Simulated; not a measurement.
# Nb6In2, PBE: a self-consistent calculation at fixed positions

Program: an electronic-structure code (development build), plane waves with its own PAW datasets. The cell matches entry 1538629 of the Crystallography Open Database, at 0.978 times its volume per atom.

## Input

Lengths are in Å, energies in eV and positions fractional. Keys for the starting density, mixing and convergence are left out.

```yaml
crystal:
  lattice:
    - [5.264591, 0.0, 0.0]
    - [0.0, 5.264591, 0.0]
    - [0.0, 0.0, 5.264591]
  atoms:
    - { symbol: Nb, position: [0.25, 0.0, 0.5] }
    - { symbol: Nb, position: [0.5, 0.75, 0.0] }
    - { symbol: Nb, position: [0.75, 0.0, 0.5] }
    - { symbol: Nb, position: [0.5, 0.25, 0.0] }
    - { symbol: Nb, position: [0.0, 0.5, 0.75] }
    - { symbol: Nb, position: [0.0, 0.5, 0.25] }
    - { symbol: In, position: [0.0, 0.0, 0.0] }
    - { symbol: In, position: [0.5, 0.5, 0.5] }
kpoints:
  mp_grid: { grid: [4, 4, 4], shift: [0.0, 0.0, 0.0] }
magnetization:
  spin_polarized: false
scf:
  occupations: { method: fermi_dirac }
  lower_state_search: "off"
hamiltonian:
  pseudopotentials: { kind: paw }
  xc: pbe
basis:
  ecutwfc: 420
```

## Result

- Free energy: -38509.3332 eV per cell, -4813.6667 eV per atom (its zero depends on the PAW datasets)
- Energy extrapolated to zero smearing: -38509.1494 eV per cell
- Valence electrons: 104
- k-points at the start of the run: 10
- Spin: not polarised

Electrons near each atom are the smooth valence density's integral over a sphere (radii in Å: Nb 1.40, In 1.40). The spheres may overlap, only waves up to 11 Å⁻¹ are summed, and the values aren't ionic charges.

| Atom | Electrons |
|---|---|
| Nb 1 | 11.45 |
| Nb 2 | 11.45 |
| Nb 3 | 11.45 |
| Nb 4 | 11.45 |
| Nb 5 | 11.45 |
| Nb 6 | 11.45 |
| In 7 | 11.89 |
| In 8 | 11.89 |

Long-wave Fourier components of the smooth valence density, as its integral over the cell times exp(-iG·r), in electrons:

| h k l | d, Å | Re | Im |
|---|---|---|---|
| 0 1 1 | 3.723 | 1.15 | 0.00 |
| 0 1 -1 | 3.723 | 1.15 | 0.00 |
| 1 0 1 | 3.723 | 1.15 | 0.00 |
| 1 0 -1 | 3.723 | 1.15 | 0.00 |
| 1 1 0 | 3.723 | 1.15 | 0.00 |
| 1 -1 0 | 3.723 | 1.15 | 0.00 |
| 0 0 2 | 2.632 | 24.9 | 0.00 |
| 0 2 0 | 2.632 | 24.9 | 0.00 |
| 2 0 0 | 2.632 | 24.9 | 0.00 |
| 0 1 2 | 2.354 | 19.5 | 0.00 |
| 0 1 -2 | 2.354 | 19.5 | 0.00 |
| 0 2 1 | 2.354 | -19.5 | 0.00 |
| 0 2 -1 | 2.354 | -19.5 | 0.00 |
| 1 0 2 | 2.354 | -19.5 | 0.00 |

This state isn't known to be the ground state.
